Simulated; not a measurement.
# O4Li2V2, PBE +U: a self-consistent calculation at fixed positions

Program: an electronic-structure code (development build), plane waves with its own PAW datasets. The cell is a known structure type with other elements put in, at an estimated volume. It was generated, and needn't be a real material.

## Input

Lengths are in Å, energies in eV and positions fractional. Keys for the starting density, mixing and convergence are left out.

```yaml
crystal:
  lattice:
    - [1.449937, 2.511365, 0.0]
    - [4.349811, -2.511365, 0.0]
    - [0.0, -1.67424, 4.808503]
  atoms:
    - { symbol: O, position: [0.3624, 0.8792, 0.7248] }
    - { symbol: O, position: [0.8624, 0.3792, 0.7248] }
    - { symbol: O, position: [0.1376, 0.6208, 0.2752] }
    - { symbol: O, position: [0.6376, 0.1208, 0.2752] }
    - { symbol: Li, position: [0.0, 0.0, 0.0] }
    - { symbol: Li, position: [0.5, 0.5, 0.0] }
    - { symbol: V, position: [0.25, 0.25, 0.5], spin: 2.0 }
    - { symbol: V, position: [0.75, 0.75, 0.5], spin: -2.0 }
kpoints:
  mp_grid: { grid: [6, 4, 4], shift: [0.0, 0.0, 0.5] }
magnetization:
  spin_polarized: true
scf:
  occupations: { method: fermi_dirac }
hamiltonian:
  pseudopotentials: { kind: paw }
  xc: pbe
  hubbard:
    sites: [{ species: V, l: d, u_eff: 3.58 }]
    projectors: all-electron-ortho-atomic
basis:
  ecutwfc: 420
```

## Result

- Free energy: -8506.9626 eV per cell, -1063.3703 eV per atom (its zero depends on the PAW datasets)
- Energy extrapolated to zero smearing: -8506.9626 eV per cell
- Valence electrons: 56
- k-points at the start of the run: 48
- Spin: collinear
- Total spin moment of the cell: about 0.0 μB

Electrons near each atom are the smooth valence density's integral over a sphere (radii in Å: O 0.95, Li 1.40, V 1.40). The spheres may overlap, only waves up to 11 Å⁻¹ are summed, and the values aren't ionic charges. The spin moments are the program's own, from other spheres that don't overlap.

| Atom | Electrons | Spin moment, μB |
|---|---|---|
| O 1 | 5.81 | 0.00 |
| O 2 | 5.81 | 0.00 |
| O 3 | 5.81 | 0.00 |
| O 4 | 5.81 | 0.00 |
| Li 5 | 3.33 | 0.00 |
| Li 6 | 3.33 | 0.00 |
| V 7 | 13.10 | 1.48 |
| V 8 | 13.10 | -1.48 |

Long-wave Fourier components of the smooth valence density, as its integral over the cell times exp(-iG·r), in electrons:

| h k l | d, Å | Re | Im |
|---|---|---|---|
| 0 0 1 | 4.809 | -19.8 | 0.00 |
| 0 2 0 | 2.474 | -9.89 | 0.00 |
| 1 1 0 | 2.474 | -9.96 | 0.00 |
| 1 -1 -1 | 2.474 | -9.96 | 0.00 |
| 0 0 2 | 2.404 | 2.92 | 0.00 |
| 1 1 -1 | 2.372 | 2.06 | 0.00 |
| 1 -1 0 | 2.372 | 2.06 | 0.00 |
| 0 2 1 | 2.372 | 2.04 | 0.00 |
| 0 2 -1 | 2.061 | 27.2 | 0.00 |
| 1 1 1 | 2.061 | 27.4 | 0.00 |
| 1 -1 -2 | 2.061 | 27.4 | 0.00 |
| 1 1 -2 | 1.894 | -5.03 | 0.00 |
| 1 -1 1 | 1.894 | -5.03 | 0.00 |
| 0 2 2 | 1.894 | -5.01 | 0.00 |

This state isn't known to be the ground state.
